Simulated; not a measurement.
# O8S2Ni2, a composed functional: a self-consistent calculation at fixed positions

Program: an electronic-structure code (development build), plane waves with its own PAW datasets. The cell is a known structure type with other elements put in, then strained and with its atoms displaced. It was generated, and needn't be a real material.

## Input

Lengths are in Å, energies in eV and positions fractional. Keys for the starting density, mixing and convergence are left out.

```yaml
crystal:
  lattice:
    - [2.658061, 4.022238, -0.040888]
    - [2.731714, -4.071425, 0.060375]
    - [-0.022894, 0.079447, -6.298355]
  atoms:
    - { symbol: O, position: [0.736964, 0.782359, 0.751104] }
    - { symbol: O, position: [0.265912, 0.217057, 0.230126] }
    - { symbol: O, position: [0.740276, 0.725896, 0.253179] }
    - { symbol: O, position: [0.215472, 0.286119, 0.775372] }
    - { symbol: O, position: [0.245837, 0.788483, 0.947462] }
    - { symbol: O, position: [0.757583, 0.230258, 0.489514] }
    - { symbol: O, position: [0.757043, 0.252839, 0.993221] }
    - { symbol: O, position: [0.25152, 0.749172, 0.530125] }
    - { symbol: S, position: [0.298672, 0.620297, 0.742222] }
    - { symbol: S, position: [0.654875, 0.335997, 0.250767] }
    - { symbol: Ni, position: [0.972358, 0.985025, 0.015773] }
    - { symbol: Ni, position: [0.995004, 0.002655, 0.475941] }
kpoints:
  mp_grid: { grid: [4, 4, 3], shift: [0.0, 0.0, 0.0] }
magnetization:
  spin_polarized: false
scf:
  occupations: { method: fermi_dirac }
  lower_state_search: "off"
hamiltonian:
  pseudopotentials: { kind: paw }
  xc: { exchange: pbe, correlation: pbe }
basis:
  ecutwfc: 420
```

## Result

- Free energy: -18009.6075 eV per cell, -1500.8006 eV per atom (its zero depends on the PAW datasets)
- Energy extrapolated to zero smearing: -18009.4900 eV per cell
- Valence electrons: 96
- k-points at the start of the run: 26
- Spin: not polarised

Electrons near each atom are the smooth valence density's integral over a sphere (radii in Å: O 0.95, S 1.32, Ni 1.38). The spheres may overlap, only waves up to 11 Å⁻¹ are summed, and the values aren't ionic charges.

| Atom | Electrons |
|---|---|
| O 1 | 5.50 |
| O 2 | 5.65 |
| O 3 | 5.60 |
| O 4 | 5.77 |
| O 5 | 5.76 |
| O 6 | 5.57 |
| O 7 | 5.53 |
| O 8 | 5.77 |
| S 9 | 7.74 |
| S 10 | 6.24 |
| Ni 11 | 17.93 |
| Ni 12 | 17.72 |

Long-wave Fourier components of the smooth valence density, as its integral over the cell times exp(-iG·r), in electrons:

| h k l | d, Å | Re | Im |
|---|---|---|---|
| 0 0 1 | 6.297 | 1.20 | -1.39 |
| 0 1 0 | 4.523 | 28.2 | 0.64 |
| 1 0 0 | 4.448 | 27.8 | 2.81 |
| 1 -1 0 | 4.045 | 26.4 | 3.26 |
| 0 1 -1 | 3.708 | 7.74 | 4.03 |
| 1 0 1 | 3.647 | 8.22 | -0.52 |
| 0 1 1 | 3.640 | -6.52 | -4.50 |
| 1 0 -1 | 3.619 | -7.82 | 2.35 |
| 1 -1 1 | 3.443 | -7.92 | -7.75 |
| 1 -1 -1 | 3.365 | 10.7 | 4.80 |
| 0 0 2 | 3.148 | 20.8 | 3.81 |
| 1 1 0 | 2.695 | 28.3 | 3.01 |
| 0 1 -2 | 2.608 | 26.9 | -1.73 |
| 1 0 2 | 2.580 | 26.3 | 5.13 |

This state isn't known to be the ground state.
